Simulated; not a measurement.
# H4Cl4O6Na2, r2SCAN: a self-consistent calculation at fixed positions

Program: an electronic-structure code (development build), plane waves with its own PAW datasets. The cell is a known structure type with other elements put in, at an estimated volume. It was generated, and needn't be a real material.

## Input

Lengths are in Å, energies in eV and positions fractional. Keys for the starting density, mixing and convergence are left out.

```yaml
crystal:
  lattice:
    - [9.370009, 0.0, 0.0]
    - [0.0, 3.949007, 0.0]
    - [0.0, 0.0, 7.017862]
  atoms:
    - { symbol: H, position: [0.117324, 0.215257, 0.041424] }
    - { symbol: H, position: [0.382676, 0.784743, 0.541424] }
    - { symbol: H, position: [0.882676, 0.215257, 0.041424] }
    - { symbol: H, position: [0.617324, 0.784743, 0.541424] }
    - { symbol: Cl, position: [0.2487, 0.2325, 0.1954] }
    - { symbol: Cl, position: [0.2513, 0.7675, 0.6954] }
    - { symbol: Cl, position: [0.7513, 0.2325, 0.1954] }
    - { symbol: Cl, position: [0.7487, 0.7675, 0.6954] }
    - { symbol: O, position: [0.0, 0.748, 0.213] }
    - { symbol: O, position: [0.5, 0.252, 0.713] }
    - { symbol: O, position: [0.0, 0.274, 0.49] }
    - { symbol: O, position: [0.5, 0.726, 0.99] }
    - { symbol: O, position: [0.0, 0.256, 0.919] }
    - { symbol: O, position: [0.5, 0.744, 0.419] }
    - { symbol: Na, position: [0.0, 0.3215, 0.25] }
    - { symbol: Na, position: [0.5, 0.6785, 0.75] }
kpoints:
  mp_grid: { grid: [2, 5, 3], shift: [0.0, 0.5, 0.0] }
magnetization:
  spin_polarized: false
scf:
  occupations: { method: fermi_dirac, width: 0.0133 }
  lower_state_search: "off"
hamiltonian:
  pseudopotentials: { kind: paw }
  xc: r2scan
basis:
  ecutwfc: 500
```

## Result

- Free energy: -10753.3515 eV per cell, -672.0845 eV per atom (its zero depends on the PAW datasets)
- Energy extrapolated to zero smearing: -10753.3384 eV per cell
- Valence electrons: 86
- k-points at the start of the run: 12
- Spin: not polarised

Electrons near each atom are the smooth valence density's integral over a sphere (radii in Å: H 0.66, Cl 1.28, O 0.95, Na 1.40). The spheres may overlap, only waves up to 11 Å⁻¹ are summed, and the values aren't ionic charges.

| Atom | Electrons |
|---|---|
| H 1 | 0.57 |
| H 2 | 0.57 |
| H 3 | 0.57 |
| H 4 | 0.57 |
| Cl 5 | 6.05 |
| Cl 6 | 6.05 |
| Cl 7 | 6.05 |
| Cl 8 | 6.05 |
| O 9 | 5.28 |
| O 10 | 5.28 |
| O 11 | 5.20 |
| O 12 | 5.20 |
| O 13 | 5.36 |
| O 14 | 5.36 |
| Na 15 | 10.43 |
| Na 16 | 10.43 |

Long-wave Fourier components of the smooth valence density, as its integral over the cell times exp(-iG·r), in electrons:

| h k l | d, Å | Re | Im |
|---|---|---|---|
| 1 0 1 | 5.617 | 3.45 | -22.7 |
| 1 0 -1 | 5.617 | 3.45 | 22.7 |
| 2 0 0 | 4.685 | 26.5 | 0.00 |
| 0 1 0 | 3.949 | -5.80 | 0.00 |
| 1 1 0 | 3.639 | 0.00 | -24.3 |
| 1 -1 0 | 3.639 | 0.00 | 24.3 |
| 0 0 2 | 3.509 | -19.0 | -6.76 |
| 0 1 1 | 3.442 | -15.3 | -4.55 |
| 0 1 -1 | 3.442 | 15.3 | -4.55 |
| 1 1 1 | 3.231 | 1.33 | 5.87 |
| 1 1 -1 | 3.231 | 1.33 | -5.87 |
| 1 -1 1 | 3.231 | 1.33 | 5.87 |
| 1 -1 -1 | 3.231 | 1.33 | -5.87 |
| 2 1 0 | 3.019 | -9.01 | 0.00 |

This state isn't known to be the ground state.
